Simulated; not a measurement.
# I2Ge2Se4V2, r2SCAN +U: a self-consistent calculation at fixed positions

Program: an electronic-structure code (development build), plane waves with its own PAW datasets. The cell is a known structure type with other elements put in, at an estimated volume. It was generated, and needn't be a real material.

## Input

Lengths are in Å, energies in eV and positions fractional. Keys for the starting density, mixing and convergence are left out.

```yaml
crystal:
  lattice:
    - [0.0, 3.884797, 0.0]
    - [6.410169, -1.942398, 0.0]
    - [0.215585, 0.0, -9.724283]
  atoms:
    - { symbol: I, position: [0.36336, 0.72672, 0.9229], spin: 0.0 }
    - { symbol: I, position: [0.63664, 0.27328, 0.0771], spin: 0.0 }
    - { symbol: Ge, position: [0.29385, 0.5877, 0.31524], spin: 0.0 }
    - { symbol: Ge, position: [0.70615, 0.4123, 0.68476], spin: 0.0 }
    - { symbol: Se, position: [0.07442, 0.14884, 0.74199], spin: 0.0 }
    - { symbol: Se, position: [0.92558, 0.85116, 0.25801], spin: 0.0 }
    - { symbol: Se, position: [0.3611, 0.7222, 0.55477], spin: 0.0 }
    - { symbol: Se, position: [0.6389, 0.2778, 0.44523], spin: 0.0 }
    - { symbol: V, position: [0.0, 0.0, 0.5], spin: 2.0 }
    - { symbol: V, position: [0.0, 0.0, 0.0], spin: 2.0 }
kpoints:
  mp_grid: { grid: [5, 3, 2], shift: [0.0, 0.0, 0.5] }
magnetization:
  spin_polarized: true
scf:
  occupations: { method: fermi_dirac }
hamiltonian:
  pseudopotentials: { kind: paw }
  xc: r2scan
  hubbard:
    projectors: all-electron-ortho-atomic
    sites: [{ species: V, l: d, u_eff: 2.26 }]
    double_counting: amf
basis:
  ecutwfc: 500
```

## Result

- Free energy: -51415.3983 eV per cell, -5141.5398 eV per atom (its zero depends on the PAW datasets)
- Energy extrapolated to zero smearing: -51415.3519 eV per cell
- Valence electrons: 152
- k-points at the start of the run: 15
- Spin: collinear
- Total spin moment of the cell: about 4.2 μB

Electrons near each atom are the smooth valence density's integral over a sphere (radii in Å: I 1.40, Ge 1.40, Se 1.40, V 1.40). The spheres may overlap, only waves up to 11 Å⁻¹ are summed, and the values aren't ionic charges. The spin moments are the program's own, from other spheres that don't overlap.

| Atom | Electrons | Spin moment, μB |
|---|---|---|
| I 1 | 15.19 | -0.01 |
| I 2 | 15.19 | -0.01 |
| Ge 3 | 12.65 | -0.01 |
| Ge 4 | 12.65 | -0.01 |
| Se 5 | 15.11 | -0.05 |
| Se 6 | 15.11 | -0.05 |
| Se 7 | 15.08 | -0.01 |
| Se 8 | 15.08 | -0.01 |
| V 9 | 11.86 | 1.60 |
| V 10 | 11.92 | 2.20 |

Long-wave Fourier components of the smooth valence density, as its integral over the cell times exp(-iG·r), in electrons:

| h k l | d, Å | Re | Im |
|---|---|---|---|
| 0 0 1 | 9.724 | -12.6 | 0.00 |
| 0 1 0 | 6.409 | 9.39 | 0.00 |
| 0 1 1 | 5.406 | 20.0 | 0.00 |
| 0 1 -1 | 5.297 | -3.36 | 0.00 |
| 0 0 2 | 4.862 | 14.6 | 0.00 |
| 0 1 2 | 3.916 | -2.77 | 0.00 |
| 0 1 -2 | 3.833 | 26.1 | 0.00 |
| 1 0 0 | 3.718 | 3.67 | 0.00 |
| 1 -1 0 | 3.718 | 3.66 | 0.00 |
| 1 0 1 | 3.480 | 8.97 | 0.00 |
| 1 -1 -1 | 3.480 | 9.00 | 0.00 |
| 1 0 -1 | 3.465 | -4.12 | 0.00 |
| 1 -1 1 | 3.465 | -4.13 | 0.00 |
| 0 0 3 | 3.241 | 13.1 | 0.00 |

This state isn't known to be the ground state.
